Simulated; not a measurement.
# Re2Br2F2, r2SCAN: a self-consistent calculation at fixed positions

Program: an electronic-structure code (development build), plane waves with its own PAW datasets. The cell is a known structure type with other elements put in, at an estimated volume. It was generated, and needn't be a real material.

## Input

Lengths are in Å, energies in eV and positions fractional. Keys for the starting density, mixing and convergence are left out.

```yaml
crystal:
  lattice:
    - [3.67476747, 0.0, 0.0]
    - [0.0, 3.67476747, 0.0]
    - [0.0, 0.0, 7.63155519]
  atoms:
    - { symbol: Re, position: [0.25, 0.25, 0.16392] }
    - { symbol: Re, position: [0.75, 0.75, 0.83608] }
    - { symbol: Br, position: [0.25, 0.25, 0.66297] }
    - { symbol: Br, position: [0.75, 0.75, 0.33703] }
    - { symbol: F, position: [0.75, 0.25, 0.0] }
    - { symbol: F, position: [0.25, 0.75, 0.0] }
kpoints:
  mp_grid: { grid: [5, 5, 3], shift: [0.0, 0.0, 0.0] }
magnetization:
  spin_polarized: false
scf:
  occupations: { method: fermi_dirac }
  lower_state_search: "off"
hamiltonian:
  pseudopotentials: { kind: paw }
  xc: r2scan
basis:
  ecutwfc: 500
```

## Result

- Free energy: -28956.8662 eV per cell, -4826.1444 eV per atom (its zero depends on the PAW datasets)
- Energy extrapolated to zero smearing: -28956.7347 eV per cell
- Valence electrons: 58
- k-points at the start of the run: 12
- Spin: not polarised

Electrons near each atom are the smooth valence density's integral over a sphere (radii in Å: Re 1.40, Br 1.40, F 0.96). The spheres may overlap, only waves up to 11 Å⁻¹ are summed, and the values aren't ionic charges.

| Atom | Electrons |
|---|---|
| Re 1 | 13.28 |
| Re 2 | 13.28 |
| Br 3 | 6.07 |
| Br 4 | 6.07 |
| F 5 | 6.76 |
| F 6 | 6.76 |

Long-wave Fourier components of the smooth valence density, as its integral over the cell times exp(-iG·r), in electrons:

| h k l | d, Å | Re | Im |
|---|---|---|---|
| 0 0 1 | 7.632 | 20.9 | 0.00 |
| 0 0 2 | 3.816 | -1.36 | 0.00 |
| 0 1 1 | 3.311 | -9.78 | 0.00 |
| 0 1 -1 | 3.311 | 9.78 | 0.00 |
| 1 0 1 | 3.311 | -9.78 | 0.00 |
| 1 0 -1 | 3.311 | 9.78 | 0.00 |
| 0 1 2 | 2.647 | -16.3 | 0.00 |
| 0 1 -2 | 2.647 | 16.3 | 0.00 |
| 1 0 2 | 2.647 | -16.3 | 0.00 |
| 1 0 -2 | 2.647 | 16.3 | 0.00 |
| 1 1 0 | 2.599 | -8.44 | 0.00 |
| 1 -1 0 | 2.599 | 8.44 | 0.00 |
| 0 0 3 | 2.544 | -0.03 | 0.00 |
| 1 1 1 | 2.460 | 4.61 | 0.00 |

This state isn't known to be the ground state.
